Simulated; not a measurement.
# S2Fe2, LDA: a self-consistent calculation at fixed positions

Program: an electronic-structure code (development build), plane waves with its own PAW datasets. The cell is a known structure type with other elements put in, at an estimated volume, with no exact symmetry. It was generated, and needn't be a real material.

## Input

Lengths are in Å, energies in eV and positions fractional. Keys for the starting density, mixing and convergence are left out.

```yaml
crystal:
  lattice:
    - [-0.1047, 5.031384, 5.072992]
    - [2.561726, 0.008474, 2.475673]
    - [2.593094, 2.486236, -0.022894]
  atoms:
    - { symbol: S, position: [0.2221605, 0.590114, 0.435098] }
    - { symbol: Fe, position: [0.4912835, 0.042422, 0.032684], spin: 3.51, spin_axis: [-0.97826, -0.1168, -0.17136] }
    - { symbol: S, position: [0.7221605, 0.590114, 0.435098] }
    - { symbol: Fe, position: [0.9912835, 0.042422, 0.032684], spin: 3.51, spin_axis: [0.3598, 0.89853, 0.25135] }
kpoints:
  mp_grid: { grid: [3, 6, 6], shift: [0.5, 0.0, 0.5] }
magnetization:
  noncollinear: true
  spin_orbit: false
scf:
  occupations: { method: cold, width: 0.0327 }
hamiltonian:
  pseudopotentials: { kind: paw }
  xc: lda
basis:
  ecutwfc: 420
```

## Result

The moments were held by a constraint that the input above leaves out: spin_locking {"lock_directions": true}.

- Free energy: -10578.6030 eV per cell, -2644.6508 eV per atom (its zero depends on the PAW datasets)
- Energy extrapolated to zero smearing: -10578.6032 eV per cell
- Valence electrons: 44
- k-points at the start of the run: 54
- Spin: spinor wavefunctions
- Total spin moment of the cell: about (-2.0, 2.6, 0.3) μB

Electrons near each atom are the smooth valence density's integral over a sphere (radii in Å: S 1.32, Fe 1.40). The spheres may overlap, only waves up to 11 Å⁻¹ are summed, and the values aren't ionic charges. The spin moments are the program's own, under a smooth weight round each atom that overlaps its neighbours', so an atom can show some of a neighbour's spin and they needn't add up to the total.

| Atom | Electrons | Spin moment (x, y, z), μB |
|---|---|---|
| S 1 | 5.43 | -0.02, 0.12, 0.02 |
| Fe 2 | 15.42 | -2.77, -0.31, -0.48 |
| S 3 | 5.43 | -0.12, 0.05, -0.01 |
| Fe 4 | 15.42 | 1.00, 2.55, 0.71 |

Long-wave Fourier components of the smooth valence density, as the integral over the cell of the density times exp(-iG·r), in electrons:

| h k l | d, Å | Re | Im |
|---|---|---|---|
| 2 0 0 | 2.985 | 17.6 | 0.63 |
| 0 0 1 | 2.938 | 17.4 | -6.72 |
| 2 1 1 | 2.906 | 16.0 | -8.98 |
| 0 1 0 | 2.892 | 17.4 | -3.16 |
| 0 1 1 | 2.603 | 22.4 | -10.1 |
| 2 1 0 | 2.516 | 23.5 | -3.93 |
| 2 0 1 | 2.497 | 22.6 | 0.34 |
| 2 0 -1 | 1.839 | 15.7 | 4.75 |
| 2 -1 0 | 1.809 | 14.6 | 6.26 |
| 2 1 2 | 1.794 | 13.4 | -7.66 |
| 4 1 1 | 1.786 | 15.1 | -3.34 |
| 2 2 1 | 1.780 | 12.9 | -9.11 |
| 0 1 -1 | 1.759 | 15.1 | -1.47 |
| 2 -1 -1 | 1.579 | 10.7 | 6.88 |
